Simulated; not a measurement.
# Cu2ZnSnSe4, PBE with spin-orbit coupling: a self-consistent calculation at fixed positions

Program: an electronic-structure code (development build), plane waves with its own PAW datasets. The cell is a known structure type with other elements put in, then strained and with its atoms displaced. It was generated, and needn't be a real material.

## Input

Lengths are in Å, energies in eV and positions fractional. Keys for the starting density, mixing and convergence are left out.

```yaml
crystal:
  lattice:
    - [0.064976, 5.565875, -0.042065]
    - [5.654591, 0.064976, 0.002387]
    - [2.8574, 2.857418, -5.659545]
  atoms:
    - { symbol: Cu, position: [0.998484, 0.992916, 0.011071] }
    - { symbol: Cu, position: [0.742592, 0.250402, 0.500689] }
    - { symbol: Zn, position: [0.229287, 0.747493, 0.500362] }
    - { symbol: Sn, position: [0.495072, 0.490692, 0.011985] }
    - { symbol: Se, position: [0.370189, 0.893348, 0.738079] }
    - { symbol: Se, position: [0.12269, 0.127212, 0.25303] }
    - { symbol: Se, position: [0.890022, 0.374066, 0.737738] }
    - { symbol: Se, position: [0.643453, 0.635654, 0.247204] }
kpoints:
  mp_grid: { grid: [4, 4, 3], shift: [0.5, 0.5, 0.0] }
magnetization:
  noncollinear: true
  spin_orbit: true
scf:
  occupations: { method: methfessel_paxton, width: 0.0862 }
hamiltonian:
  pseudopotentials: { kind: paw_fr }
  xc: pbe
basis:
  ecutwfc: 420
```

## Result

- Free energy: -44476.1015 eV per cell, -5559.5127 eV per atom (its zero depends on the PAW datasets)
- Energy extrapolated to zero smearing: -44476.1015 eV per cell
- Valence electrons: 128
- k-points at the start of the run: 24
- Spin: spinor wavefunctions, with every site's spin moment under 0.01 μB

Electrons near each atom are the smooth valence density's integral over a sphere (radii in Å: Cu 1.40, Zn 1.40, Sn 1.40, Se 1.40). The spheres may overlap, only waves up to 11 Å⁻¹ are summed, and the values aren't ionic charges.

| Atom | Electrons |
|---|---|
| Cu 1 | 18.64 |
| Cu 2 | 18.63 |
| Zn 3 | 11.41 |
| Sn 4 | 12.38 |
| Se 5 | 15.13 |
| Se 6 | 15.24 |
| Se 7 | 15.18 |
| Se 8 | 15.19 |

Long-wave Fourier components of the smooth valence density, as its integral over the cell times exp(-iG·r), in electrons:

| h k l | d, Å | Re | Im |
|---|---|---|---|
| 0 0 1 | 5.639 | -1.27 | -2.02 |
| 0 1 0 | 5.056 | 7.48 | -7.42 |
| 0 1 1 | 5.052 | 7.61 | 7.63 |
| 1 0 1 | 5.020 | 7.45 | -7.13 |
| 1 0 0 | 4.961 | 9.06 | 6.64 |
| 1 1 1 | 4.012 | 0.54 | -0.08 |
| 1 -1 0 | 3.921 | 0.45 | -3.53 |
| 1 1 2 | 3.285 | 48.3 | 45.8 |
| 1 1 0 | 3.254 | 43.4 | -42.0 |
| 1 -1 1 | 3.236 | 49.2 | -46.2 |
| 1 -1 -1 | 3.202 | 48.6 | 47.8 |
| 1 0 2 | 3.137 | 5.45 | 5.82 |
| 0 1 -1 | 3.132 | 4.93 | 6.80 |
| 0 1 2 | 3.129 | 5.34 | -5.84 |

This state isn't known to be the ground state.
